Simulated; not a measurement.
# Eu4Pt8, PBE: a self-consistent calculation at fixed positions

Program: an electronic-structure code (development build), plane waves with its own PAW datasets. The cell is strained, with displaced atoms. It was generated, and needn't be a real material.

## Input

Lengths are in Å, energies in eV and positions fractional. Keys for the starting density, mixing and convergence are left out.

```yaml
crystal:
  lattice:
    - [-4.189236, 7.417638, 3.915828]
    - [3.927234, -0.19214, 4.038104]
    - [3.885578, 3.632232, -0.150484]
  atoms:
    - { symbol: Eu, position: [0.002096, 0.959199, 0.02965] }
    - { symbol: Eu, position: [0.468164, 0.440435, 0.035408] }
    - { symbol: Eu, position: [0.135952, 0.345983, 0.241875] }
    - { symbol: Eu, position: [0.617862, 0.85706, 0.293214] }
    - { symbol: Pt, position: [0.316191, 0.976138, 0.625347] }
    - { symbol: Pt, position: [0.832443, 0.387607, 0.616223] }
    - { symbol: Pt, position: [0.069178, 0.725374, 0.585615] }
    - { symbol: Pt, position: [0.537971, 0.212294, 0.614079] }
    - { symbol: Pt, position: [0.319845, 0.924068, 0.181729] }
    - { symbol: Pt, position: [0.797796, 0.509018, 0.111838] }
    - { symbol: Pt, position: [0.318018, 0.372172, 0.633456] }
    - { symbol: Pt, position: [0.776794, 0.90106, 0.630996] }
kpoints:
  mp_grid: { grid: [2, 4, 4], shift: [0.5, 0.0, 0.0] }
magnetization:
  spin_polarized: false
scf:
  occupations: { method: fermi_dirac }
  lower_state_search: "off"
hamiltonian:
  pseudopotentials: { kind: paw }
  xc: pbe
basis:
  ecutwfc: 420
```

## Result

- Free energy: -135230.6376 eV per cell, -11269.2198 eV per atom (its zero depends on the PAW datasets)
- Energy extrapolated to zero smearing: -135228.9768 eV per cell
- Valence electrons: 212
- k-points at the start of the run: 16
- Spin: not polarised

Electrons near each atom are the smooth valence density's integral over a sphere (radii in Å: Eu 1.40, Pt 1.40). The spheres may overlap, only waves up to 11 Å⁻¹ are summed, and the values aren't ionic charges.

| Atom | Electrons |
|---|---|
| Eu 1 | 14.81 |
| Eu 2 | 14.90 |
| Eu 3 | 14.83 |
| Eu 4 | 14.86 |
| Pt 5 | 17.52 |
| Pt 6 | 16.94 |
| Pt 7 | 16.97 |
| Pt 8 | 17.36 |
| Pt 9 | 17.14 |
| Pt 10 | 17.01 |
| Pt 11 | 17.52 |
| Pt 12 | 17.00 |

Long-wave Fourier components of the smooth valence density, as its integral over the cell times exp(-iG·r), in electrons:

| h k l | d, Å | Re | Im |
|---|---|---|---|
| 1 0 0 | 9.074 | -6.87 | -6.33 |
| 0 1 0 | 4.930 | 5.89 | -3.56 |
| 0 1 1 | 4.652 | 1.94 | 6.29 |
| 1 -1 0 | 4.641 | 2.31 | -30.0 |
| 0 0 1 | 4.562 | -24.0 | 4.90 |
| 1 0 1 | 4.556 | 0.69 | 0.70 |
| 2 0 0 | 4.537 | -14.9 | 19.2 |
| 1 1 1 | 4.336 | -12.5 | -10.2 |
| 1 1 0 | 4.077 | -14.5 | 4.94 |
| 1 -1 -1 | 3.968 | 5.96 | 1.15 |
| 1 0 -1 | 3.721 | 7.26 | 1.64 |
| 2 0 1 | 3.712 | -4.36 | 1.38 |
| 2 -1 0 | 3.627 | -10.5 | -1.61 |
| 2 1 1 | 3.441 | -0.94 | 1.28 |

This state isn't known to be the ground state.
